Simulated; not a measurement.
# W2Cd2O8, a composed functional: a self-consistent calculation at fixed positions

Program: an electronic-structure code (development build), plane waves with its own PAW datasets. The cell matches entry 1001751 of the Crystallography Open Database, at 0.996 times its volume per atom.

## Input

Lengths are in Å, energies in eV and positions fractional. Keys for the starting density, mixing and convergence are left out.

```yaml
crystal:
  lattice:
    - [5.022911, 0.0, 0.0]
    - [0.0, 5.852622, 0.0]
    - [-0.13428, 0.0, 5.063683]
  atoms:
    - { symbol: W, position: [0.0, 0.17847, 0.25] }
    - { symbol: W, position: [0.0, 0.82153, 0.75] }
    - { symbol: Cd, position: [0.5, 0.3027, 0.75] }
    - { symbol: Cd, position: [0.5, 0.6973, 0.25] }
    - { symbol: O, position: [0.242, 0.372, 0.384] }
    - { symbol: O, position: [0.758, 0.372, 0.116] }
    - { symbol: O, position: [0.758, 0.628, 0.616] }
    - { symbol: O, position: [0.242, 0.628, 0.884] }
    - { symbol: O, position: [0.202, 0.096, 0.951] }
    - { symbol: O, position: [0.798, 0.096, 0.549] }
    - { symbol: O, position: [0.798, 0.904, 0.049] }
    - { symbol: O, position: [0.202, 0.904, 0.451] }
kpoints:
  mp_grid: { grid: [4, 3, 4], shift: [0.5, 0.0, 0.0] }
magnetization:
  spin_polarized: false
scf:
  occupations: { method: fermi_dirac }
  lower_state_search: "off"
hamiltonian:
  pseudopotentials: { kind: paw }
  xc: { exchange: r2scan, correlation: pbe }
basis:
  ecutwfc: 500
```

## Result

- Free energy: -41879.6658 eV per cell, -3489.9721 eV per atom (its zero depends on the PAW datasets)
- Energy extrapolated to zero smearing: -41879.6658 eV per cell
- Valence electrons: 116
- k-points at the start of the run: 16
- Spin: not polarised

Electrons near each atom are the smooth valence density's integral over a sphere (radii in Å: W 1.40, Cd 1.40, O 0.95). The spheres may overlap, only waves up to 11 Å⁻¹ are summed, and the values aren't ionic charges.

| Atom | Electrons |
|---|---|
| W 1 | 13.62 |
| W 2 | 13.62 |
| Cd 3 | 18.65 |
| Cd 4 | 18.65 |
| O 5 | 5.82 |
| O 6 | 5.82 |
| O 7 | 5.82 |
| O 8 | 5.82 |
| O 9 | 5.84 |
| O 10 | 5.84 |
| O 11 | 5.84 |
| O 12 | 5.84 |

Long-wave Fourier components of the smooth valence density, as its integral over the cell times exp(-iG·r), in electrons:

| h k l | d, Å | Re | Im |
|---|---|---|---|
| 0 1 0 | 5.853 | 1.24 | 0.00 |
| 1 0 0 | 5.021 | -5.24 | 0.00 |
| 0 1 1 | 3.829 | 6.81 | 0.00 |
| 0 1 -1 | 3.829 | -6.81 | 0.00 |
| 1 1 0 | 3.811 | 21.8 | 0.00 |
| 1 -1 0 | 3.811 | 21.8 | 0.00 |
| 1 1 -1 | 3.075 | 38.7 | 0.00 |
| 1 -1 -1 | 3.075 | -38.7 | 0.00 |
| 1 1 1 | 3.016 | -37.5 | 0.00 |
| 1 -1 1 | 3.016 | 37.5 | 0.00 |
| 0 2 0 | 2.926 | -23.9 | 0.00 |
| 0 2 1 | 2.534 | -8.63 | 0.00 |
| 0 2 -1 | 2.534 | 8.63 | 0.00 |
| 0 0 2 | 2.532 | -20.5 | 0.00 |

This state isn't known to be the ground state.
